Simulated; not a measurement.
# Cs2InAgCl6, PBE0: a self-consistent calculation at fixed positions

Program: an electronic-structure code (development build), plane waves with its own PAW datasets. The cell matches entry 1546186 of the Crystallography Open Database, at 0.990 times its volume per atom.

## Input

Lengths are in Å, energies in eV and positions fractional. Keys for the starting density, mixing and convergence are left out.

```yaml
crystal:
  lattice:
    - [0.0, 5.216843, 5.216843]
    - [5.216843, 0.0, 5.216843]
    - [5.216843, 5.216843, 0.0]
  atoms:
    - { symbol: Cs, position: [0.25, 0.25, 0.25] }
    - { symbol: Cs, position: [0.75, 0.75, 0.75] }
    - { symbol: In, position: [0.0, 0.0, 0.0] }
    - { symbol: Ag, position: [0.5, 0.5, 0.5] }
    - { symbol: Cl, position: [0.76021, 0.23979, 0.23979] }
    - { symbol: Cl, position: [0.23979, 0.76021, 0.23979] }
    - { symbol: Cl, position: [0.23979, 0.76021, 0.76021] }
    - { symbol: Cl, position: [0.76021, 0.23979, 0.76021] }
    - { symbol: Cl, position: [0.23979, 0.23979, 0.76021] }
    - { symbol: Cl, position: [0.76021, 0.76021, 0.23979] }
kpoints:
  mp_grid: { grid: [2, 2, 2], shift: [0, 0, 0] }
magnetization:
  spin_polarized: false
scf:
  occupations: { method: fermi_dirac, width: 0.031 }
hamiltonian:
  pseudopotentials: { kind: paw }
  xc: pbe0
basis:
  ecutwfc: 420
```

## Result

The hybrid ran on the mesh above. Its free energy and density were then corrected to a 3×3×3 mesh, by adding the change that a PBE run showed between the two meshes.

- Free energy: -31040.5849 eV per cell, -3104.0585 eV per atom (its zero depends on the PAW datasets)
- Valence electrons: 92
- k-points at the start of the run: 3
- Spin: not polarised

Electrons near each atom are the smooth valence density's integral over a sphere (radii in Å: Cs 1.40, In 1.40, Ag 1.40, Cl 1.28). The spheres may overlap, only waves up to 11 Å⁻¹ are summed, and the values aren't ionic charges.

| Atom | Electrons |
|---|---|
| Cs 1 | 6.68 |
| Cs 2 | 6.68 |
| In 3 | 11.40 |
| Ag 4 | 17.87 |
| Cl 5 | 6.26 |
| Cl 6 | 6.26 |
| Cl 7 | 6.26 |
| Cl 8 | 6.26 |
| Cl 9 | 6.26 |
| Cl 10 | 6.26 |

Long-wave Fourier components of the smooth valence density, as its integral over the cell times exp(-iG·r), in electrons:

| h k l | d, Å | Re | Im |
|---|---|---|---|
| 0 0 1 | 6.024 | -3.72 | 0.00 |
| 0 1 0 | 6.024 | -3.72 | 0.00 |
| 1 0 0 | 6.024 | -3.72 | 0.00 |
| 1 1 1 | 6.024 | -3.72 | 0.00 |
| 0 1 1 | 5.217 | 26.0 | 0.00 |
| 1 0 1 | 5.217 | 26.0 | 0.00 |
| 1 1 0 | 5.217 | 26.0 | 0.00 |
| 0 1 -1 | 3.689 | 22.5 | 0.00 |
| 1 0 -1 | 3.689 | 22.5 | 0.00 |
| 1 1 2 | 3.689 | 22.5 | 0.00 |
| 1 2 1 | 3.689 | 22.5 | 0.00 |
| 1 -1 0 | 3.689 | 22.5 | 0.00 |
| 2 1 1 | 3.689 | 22.5 | 0.00 |
| 0 1 2 | 3.146 | -5.83 | 0.00 |

This state isn't known to be the ground state.
